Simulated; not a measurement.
# Mn2O2Br2, PBE0: a self-consistent calculation at fixed positions

Program: an electronic-structure code (development build), plane waves with its own PAW datasets. The cell is a known structure type with other elements put in, then strained and with its atoms displaced. It was generated, and needn't be a real material.

## Input

Lengths are in Å, energies in eV and positions fractional. Keys for the starting density, mixing and convergence are left out.

```yaml
crystal:
  lattice:
    - [3.792603, 0.008865, -0.032078]
    - [0.008865, 3.90718, 0.05407]
    - [-0.060383, 0.101781, 7.169489]
  atoms:
    - { symbol: Mn, position: [0.963674, 0.510922, 0.17561], spin: 4.5 }
    - { symbol: Mn, position: [0.47121, 0.003721, 0.83859], spin: 4.5 }
    - { symbol: O, position: [0.977701, 0.967164, 0.979673] }
    - { symbol: O, position: [0.474201, 0.475055, 0.014651] }
    - { symbol: Br, position: [0.986636, 0.529324, 0.626102] }
    - { symbol: Br, position: [0.501736, 0.036299, 0.36178] }
kpoints:
  mp_grid: { grid: [5, 5, 3], shift: [0, 0, 0] }
magnetization:
  spin_polarized: true
scf:
  occupations: { method: fermi_dirac }
hamiltonian:
  pseudopotentials: { kind: paw }
  xc: pbe0
basis:
  ecutwfc: 420
```

## Result

- Free energy: -14500.6361 eV per cell, -2416.7727 eV per atom (its zero depends on the PAW datasets)
- Energy extrapolated to zero smearing: -14500.6359 eV per cell
- Valence electrons: 56
- k-points at the start of the run: 38
- Spin: collinear
- Total spin moment of the cell: about 8.0 μB

Electrons near each atom are the smooth valence density's integral over a sphere (radii in Å: Mn 1.40, O 0.95, Br 1.40). The spheres may overlap, only waves up to 11 Å⁻¹ are summed, and the values aren't ionic charges. The spin moments are the program's own, from other spheres that don't overlap.

| Atom | Electrons | Spin moment, μB |
|---|---|---|
| Mn 1 | 13.68 | 4.22 |
| Mn 2 | 13.73 | 4.18 |
| O 3 | 5.48 | -0.63 |
| O 4 | 5.49 | -0.58 |
| Br 5 | 6.06 | -0.10 |
| Br 6 | 6.06 | -0.13 |

Long-wave Fourier components of the smooth valence density, as its integral over the cell times exp(-iG·r), in electrons:

| h k l | d, Å | Re | Im |
|---|---|---|---|
| 0 0 1 | 7.167 | 16.7 | -0.69 |
| 0 1 0 | 3.906 | -0.08 | 0.59 |
| 1 0 0 | 3.792 | -0.11 | 0.81 |
| 0 0 2 | 3.583 | -2.72 | 1.29 |
| 0 1 1 | 3.471 | 0.68 | 15.5 |
| 0 1 -1 | 3.390 | 1.35 | -14.4 |
| 1 0 -1 | 3.376 | -4.66 | 12.1 |
| 1 0 1 | 3.329 | 2.41 | -12.6 |
| 1 1 0 | 2.728 | -15.8 | 0.41 |
| 1 -1 0 | 2.714 | -14.8 | -6.13 |
| 0 1 2 | 2.678 | 2.47 | 22.4 |
| 1 0 -2 | 2.627 | -4.26 | 17.6 |
| 0 1 -2 | 2.604 | -0.40 | -21.9 |
| 1 0 2 | 2.583 | 1.97 | -18.6 |

This state isn't known to be the ground state.
